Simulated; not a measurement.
# SiFe2V, PBE: a self-consistent calculation at fixed positions

Program: an electronic-structure code (development build), plane waves with its own PAW datasets. The cell is strained, with displaced atoms. It was generated, and needn't be a real material.

## Input

Lengths are in Å, energies in eV and positions fractional. Keys for the starting density, mixing and convergence are left out.

```yaml
crystal:
  lattice:
    - [0.009311, 2.659528, 2.710807]
    - [2.806401, -0.011719, 2.731838]
    - [2.754576, 2.628733, 0.040106]
  atoms:
    - { symbol: Si, position: [0.507419, 0.596209, 0.510458] }
    - { symbol: Fe, position: [0.171777, 0.311103, 0.262845] }
    - { symbol: Fe, position: [0.737886, 0.744513, 0.755597] }
    - { symbol: V, position: [0.930288, 0.066827, 0.002861] }
kpoints:
  mp_grid: { grid: [6, 6, 6], shift: [0.5, 0.0, 0.5] }
magnetization:
  spin_polarized: false
scf:
  occupations: { method: fermi_dirac, width: 0.1182 }
  lower_state_search: "off"
hamiltonian:
  pseudopotentials: { kind: paw }
  xc: pbe
basis:
  ecutwfc: 420
```

## Result

- Free energy: -12508.9373 eV per cell, -3127.2343 eV per atom (its zero depends on the PAW datasets)
- Energy extrapolated to zero smearing: -12508.8558 eV per cell
- Valence electrons: 49
- k-points at the start of the run: 108
- Spin: not polarised

Electrons near each atom are the smooth valence density's integral over a sphere (radii in Å: Si 1.40, Fe 1.40, V 1.40). The spheres may overlap, only waves up to 11 Å⁻¹ are summed, and the values aren't ionic charges.

| Atom | Electrons |
|---|---|
| Si 1 | 4.96 |
| Fe 2 | 16.95 |
| Fe 3 | 17.06 |
| V 4 | 13.37 |

Long-wave Fourier components of the smooth valence density, as the integral over the cell of the density times exp(-iG·r), in electrons:

| h k l | d, Å | Re | Im |
|---|---|---|---|
| 0 1 0 | 3.158 | 1.99 | -1.94 |
| 1 1 1 | 3.140 | 8.33 | 0.92 |
| 1 0 0 | 3.127 | 11.3 | 5.16 |
| 0 0 1 | 3.080 | 6.79 | -0.03 |
| 0 1 1 | 2.775 | -13.0 | 0.96 |
| 1 1 0 | 2.701 | -13.1 | -2.80 |
| 1 0 1 | 2.650 | -12.7 | -1.73 |
| 1 2 1 | 1.958 | 20.8 | -4.18 |
| 1 -1 0 | 1.932 | 16.8 | 10.6 |
| 1 0 -1 | 1.914 | 19.5 | 7.57 |
| 1 1 2 | 1.901 | 21.1 | -0.17 |
| 2 1 1 | 1.898 | 19.4 | 7.42 |
| 0 1 -1 | 1.884 | 20.1 | -3.81 |
| 0 2 1 | 1.679 | 8.39 | -5.87 |

This state isn't known to be the ground state. Spin polarisation was switched off, and a magnetic state may lie much lower.
